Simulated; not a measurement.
# Li2Ge2Mg2, PBE: a self-consistent calculation at fixed positions

Program: an electronic-structure code (development build), plane waves with its own PAW datasets. The cell is a known structure type with other elements put in, then strained and with its atoms displaced. It was generated, and needn't be a real material.

## Input

Lengths are in Å, energies in eV and positions fractional. Keys for the starting density, mixing and convergence are left out.

```yaml
crystal:
  lattice:
    - [3.967353, -0.001906, -2.4e-05]
    - [-0.001906, 3.968018, -0.002252]
    - [-3.9e-05, -0.003716, 6.545035]
  atoms:
    - { symbol: Li, position: [0.75802, 0.259533, 0.507838] }
    - { symbol: Li, position: [0.237928, 0.746256, 0.515521] }
    - { symbol: Ge, position: [0.254005, 0.257204, 0.734375] }
    - { symbol: Ge, position: [0.768104, 0.769727, 0.256223] }
    - { symbol: Mg, position: [0.233666, 0.250757, 0.165538] }
    - { symbol: Mg, position: [0.74344, 0.747629, 0.846223] }
kpoints:
  mp_grid: { grid: [5, 5, 3], shift: [0.0, 0.0, 0.0] }
magnetization:
  spin_polarized: false
scf:
  occupations: { method: fermi_dirac }
  lower_state_search: "off"
hamiltonian:
  pseudopotentials: { kind: paw }
  xc: pbe
basis:
  ecutwfc: 420
```

## Result

- Free energy: -12848.2041 eV per cell, -2141.3673 eV per atom (its zero depends on the PAW datasets)
- Energy extrapolated to zero smearing: -12848.1685 eV per cell
- Valence electrons: 54
- k-points at the start of the run: 38
- Spin: not polarised

Electrons near each atom are the smooth valence density's integral over a sphere (radii in Å: Li 1.40, Ge 1.40, Mg 1.40). The spheres may overlap, only waves up to 11 Å⁻¹ are summed, and the values aren't ionic charges.

| Atom | Electrons |
|---|---|
| Li 1 | 3.14 |
| Li 2 | 3.12 |
| Ge 3 | 12.95 |
| Ge 4 | 12.94 |
| Mg 5 | 8.89 |
| Mg 6 | 8.88 |

Long-wave Fourier components of the smooth valence density, as its integral over the cell times exp(-iG·r), in electrons:

| h k l | d, Å | Re | Im |
|---|---|---|---|
| 0 0 1 | 6.545 | 2.72 | -0.02 |
| 0 1 0 | 3.968 | 0.54 | -0.07 |
| 1 0 0 | 3.967 | 1.76 | -0.03 |
| 0 1 -1 | 3.395 | -7.88 | 2.93 |
| 1 0 -1 | 3.393 | -8.29 | 3.44 |
| 1 0 1 | 3.393 | 8.15 | -1.26 |
| 0 1 1 | 3.391 | 8.05 | -0.74 |
| 0 0 2 | 3.272 | -22.4 | -1.33 |
| 1 -1 0 | 2.807 | 28.6 | 1.09 |
| 1 1 0 | 2.804 | -28.3 | 1.75 |
| 1 -1 1 | 2.580 | 9.68 | 0.01 |
| 1 -1 -1 | 2.579 | 8.89 | 1.06 |
| 1 1 -1 | 2.578 | -10.5 | -0.96 |
| 1 1 1 | 2.577 | -8.09 | -0.35 |

This state isn't known to be the ground state.
